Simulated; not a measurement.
# F6CdTi, PBE +U: a self-consistent calculation at fixed positions

Program: an electronic-structure code (development build), plane waves with its own PAW datasets. The cell is strained, with displaced atoms. It was generated, and needn't be a real material.

## Input

Lengths are in Å, energies in eV and positions fractional. Keys for the starting density, mixing and convergence are left out.

```yaml
crystal:
  lattice:
    - [5.239857, 0.032733, 0.025167]
    - [-2.591581, 4.559785, -0.043775]
    - [-2.58827, 1.477235, 4.565059]
  atoms:
    - { symbol: F, position: [0.356565, 0.992562, 0.169544] }
    - { symbol: F, position: [0.07332, 0.21807, 0.24802] }
    - { symbol: F, position: [0.802465, 0.670932, 0.23257] }
    - { symbol: F, position: [0.613002, 0.05959, 0.802806] }
    - { symbol: F, position: [0.948009, 0.80094, 0.762914] }
    - { symbol: F, position: [0.251252, 0.410819, 0.799999] }
    - { symbol: Cd, position: [0.001415, 0.994532, 0.992189] }
    - { symbol: Ti, position: [0.508604, 0.470974, 0.519017] }
kpoints:
  mp_grid: { grid: [4, 4, 4], shift: [0.0, 0.5, 0.5] }
magnetization:
  spin_polarized: true
scf:
  occupations: { method: methfessel_paxton, width: 0.0334 }
hamiltonian:
  pseudopotentials: { kind: paw }
  xc: pbe
  hubbard:
    projectors: all-electron-ortho-atomic
    sites: [{ species: Ti, l: d, u_eff: 6.74 }]
basis:
  ecutwfc: 420
```

## Result

- Free energy: -15595.6060 eV per cell, -1949.4507 eV per atom (its zero depends on the PAW datasets)
- Energy extrapolated to zero smearing: -15595.6060 eV per cell
- Valence electrons: 74
- k-points at the start of the run: 32
- Spin: collinear
- Total spin moment of the cell: about 2.0 μB

Electrons near each atom are the smooth valence density's integral over a sphere (radii in Å: F 0.96, Cd 1.40, Ti 1.40). The spheres may overlap, only waves up to 11 Å⁻¹ are summed, and the values aren't ionic charges. The spin moments are the program's own, from other spheres that don't overlap.

| Atom | Electrons | Spin moment, μB |
|---|---|---|
| F 1 | 6.91 | 0.23 |
| F 2 | 6.72 | 0.02 |
| F 3 | 6.84 | 0.03 |
| F 4 | 6.74 | 0.09 |
| F 5 | 6.81 | 0.04 |
| F 6 | 6.71 | 0.05 |
| Cd 7 | 21.18 | 0.32 |
| Ti 8 | 10.08 | 0.85 |

Eigenvalues of the Hubbard occupation matrices (spin up; spin down):

- Ti 8 3d: 0.05 0.05 0.13 0.19 0.99; 0.03 0.04 0.04 0.10 0.14

Long-wave Fourier components of the smooth valence density, as the integral over the cell of the density times exp(-iG·r), in electrons:

| h k l | d, Å | Re | Im |
|---|---|---|---|
| 0 0 1 | 4.588 | 15.9 | 2.06 |
| 0 1 0 | 4.360 | 14.5 | -1.08 |
| 1 0 0 | 4.341 | 12.3 | -1.63 |
| 1 -1 -1 | 4.277 | 11.0 | 1.87 |
| 1 -1 0 | 3.806 | 28.1 | -4.53 |
| 1 0 -1 | 3.805 | 21.6 | 0.33 |
| 0 1 1 | 3.786 | 25.0 | -0.10 |
| 0 1 -1 | 2.768 | 22.4 | 2.34 |
| 1 0 1 | 2.751 | 15.9 | -4.86 |
| 1 -1 -2 | 2.718 | 19.4 | -2.04 |
| 1 1 0 | 2.651 | 4.24 | 5.21 |
| 1 -2 -1 | 2.622 | 6.71 | -5.56 |
| 2 -1 -1 | 2.620 | 2.81 | -4.45 |
| 1 -1 1 | 2.367 | -0.18 | -0.87 |

This state isn't known to be the ground state.
